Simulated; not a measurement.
# Sc2Ga2, r2SCAN: a self-consistent calculation at fixed positions

Program: an electronic-structure code (development build), plane waves with its own PAW datasets. The cell is strained, with displaced atoms. It was generated, and needn't be a real material.

## Input

Lengths are in Å, energies in eV and positions fractional. Keys for the starting density, mixing and convergence are left out.

```yaml
crystal:
  lattice:
    - [4.119928, -0.007737, -0.013403]
    - [2.069779, -5.213922, -0.012461]
    - [0.012979, -0.004397, -3.989059]
  atoms:
    - { symbol: Sc, position: [0.131216, 0.734748, 0.726063] }
    - { symbol: Sc, position: [0.852648, 0.281756, 0.198287] }
    - { symbol: Ga, position: [0.370717, 0.195969, 0.783681] }
    - { symbol: Ga, position: [0.608756, 0.81048, 0.25743] }
kpoints:
  mp_grid: { grid: [5, 4, 5], shift: [0.0, 0.0, 0.5] }
magnetization:
  spin_polarized: false
scf:
  occupations: { method: fermi_dirac }
  lower_state_search: "off"
hamiltonian:
  pseudopotentials: { kind: paw }
  xc: r2scan
basis:
  ecutwfc: 500
```

## Result

- Free energy: -11863.9077 eV per cell, -2965.9769 eV per atom (its zero depends on the PAW datasets)
- Energy extrapolated to zero smearing: -11863.8501 eV per cell
- Valence electrons: 48
- k-points at the start of the run: 51
- Spin: not polarised

Electrons near each atom are the smooth valence density's integral over a sphere (radii in Å: Sc 1.40, Ga 1.40). The spheres may overlap, only waves up to 11 Å⁻¹ are summed, and the values aren't ionic charges.

| Atom | Electrons |
|---|---|
| Sc 1 | 9.37 |
| Sc 2 | 9.45 |
| Ga 3 | 12.12 |
| Ga 4 | 12.10 |

Long-wave Fourier components of the smooth valence density, as its integral over the cell times exp(-iG·r), in electrons:

| h k l | d, Å | Re | Im |
|---|---|---|---|
| 0 1 0 | 5.210 | 5.41 | -0.03 |
| 0 0 1 | 3.989 | 3.05 | 0.10 |
| 1 1 0 | 3.836 | -8.34 | -0.84 |
| 1 0 0 | 3.826 | -5.37 | -0.48 |
| 0 1 1 | 3.171 | 5.11 | -5.15 |
| 0 1 -1 | 3.164 | -4.79 | -5.53 |
| 1 1 1 | 2.775 | -16.8 | -1.09 |
| 1 0 1 | 2.769 | 19.9 | 1.98 |
| 1 1 -1 | 2.756 | 15.3 | -1.06 |
| 1 0 -1 | 2.754 | -20.6 | -1.00 |
| 1 2 0 | 2.660 | -7.58 | 0.54 |
| 1 -1 0 | 2.651 | -3.04 | -0.43 |
| 0 2 0 | 2.605 | -23.1 | 1.59 |
| 1 2 1 | 2.219 | -20.2 | 0.49 |

This state isn't known to be the ground state.
